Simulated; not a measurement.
# Cu2Pt6O7, a composed functional: a self-consistent calculation at fixed positions

Program: an electronic-structure code (development build), plane waves with its own PAW datasets. The cell is a crystal's, with a point defect. It was generated, and needn't be a real material.

## Input

Lengths are in Å, energies in eV and positions fractional. Keys for the starting density, mixing and convergence are left out.

```yaml
crystal:
  lattice:
    - [5.695014, 0.018143, -0.038384]
    - [0.018143, 5.627719, -0.03953]
    - [-0.038384, -0.03953, 5.673502]
  atoms:
    - { symbol: Cu, position: [0.026441, 0.003038, 0.012373] }
    - { symbol: Cu, position: [0.515249, 0.511949, 0.504868] }
    - { symbol: Pt, position: [0.269576, 0.011101, 0.51777] }
    - { symbol: Pt, position: [0.50627, 0.728597, 0.007169] }
    - { symbol: Pt, position: [0.752888, 0.00854, 0.475543] }
    - { symbol: Pt, position: [0.511761, 0.250546, 0.996529] }
    - { symbol: Pt, position: [0.999674, 0.49297, 0.736935] }
    - { symbol: Pt, position: [0.994367, 0.493913, 0.237928] }
    - { symbol: O, position: [0.280181, 0.747545, 0.751869] }
    - { symbol: O, position: [0.729449, 0.757344, 0.265046] }
    - { symbol: O, position: [0.763594, 0.255674, 0.751952] }
    - { symbol: O, position: [0.736525, 0.745465, 0.743033] }
    - { symbol: O, position: [0.752596, 0.243153, 0.243545] }
    - { symbol: O, position: [0.260978, 0.268194, 0.782063] }
    - { symbol: O, position: [0.23512, 0.749672, 0.262446] }
kpoints:
  mp_grid: { grid: [3, 3, 3], shift: [0.5, 0.0, 0.0] }
magnetization:
  spin_polarized: false
scf:
  occupations: { method: fermi_dirac }
  lower_state_search: "off"
hamiltonian:
  pseudopotentials: { kind: paw }
  xc: { exchange: { rpbe: 0.27, rpw86: 0.73 }, correlation: vwn5 }
basis:
  ecutwfc: 420
```

## Result

- Free energy: -93458.3095 eV per cell, -6230.5540 eV per atom (its zero depends on the PAW datasets)
- Energy extrapolated to zero smearing: -93458.2150 eV per cell
- Valence electrons: 188
- k-points at the start of the run: 14
- Spin: not polarised

Electrons near each atom are the smooth valence density's integral over a sphere (radii in Å: Cu 1.40, Pt 1.40, O 0.95). The spheres may overlap, only waves up to 11 Å⁻¹ are summed, and the values aren't ionic charges.

| Atom | Electrons |
|---|---|
| Cu 1 | 18.11 |
| Cu 2 | 18.22 |
| Pt 3 | 17.08 |
| Pt 4 | 17.44 |
| Pt 5 | 17.57 |
| Pt 6 | 17.46 |
| Pt 7 | 17.35 |
| Pt 8 | 17.14 |
| O 9 | 5.78 |
| O 10 | 5.89 |
| O 11 | 5.80 |
| O 12 | 5.73 |
| O 13 | 5.90 |
| O 14 | 5.85 |
| O 15 | 5.72 |

Long-wave Fourier components of the smooth valence density, as its integral over the cell times exp(-iG·r), in electrons:

| h k l | d, Å | Re | Im |
|---|---|---|---|
| 1 0 0 | 5.694 | -3.22 | 6.66 |
| 0 0 1 | 5.673 | 0.38 | 3.55 |
| 0 1 0 | 5.627 | -2.71 | 3.18 |
| 1 0 -1 | 4.046 | -1.79 | -0.90 |
| 0 1 -1 | 4.023 | -1.67 | 1.24 |
| 1 1 0 | 4.015 | 10.9 | -8.05 |
| 1 0 1 | 3.992 | 15.2 | -6.61 |
| 1 -1 0 | 3.990 | 0.82 | 0.19 |
| 0 1 1 | 3.967 | 9.80 | -5.85 |
| 1 1 -1 | 3.308 | 0.02 | 5.49 |
| 1 -1 1 | 3.264 | 4.64 | 1.82 |
| 1 -1 -1 | 3.263 | 0.22 | -5.87 |
| 1 1 1 | 3.248 | 6.04 | -5.59 |
| 2 0 0 | 2.847 | 19.4 | -5.68 |

This state isn't known to be the ground state.
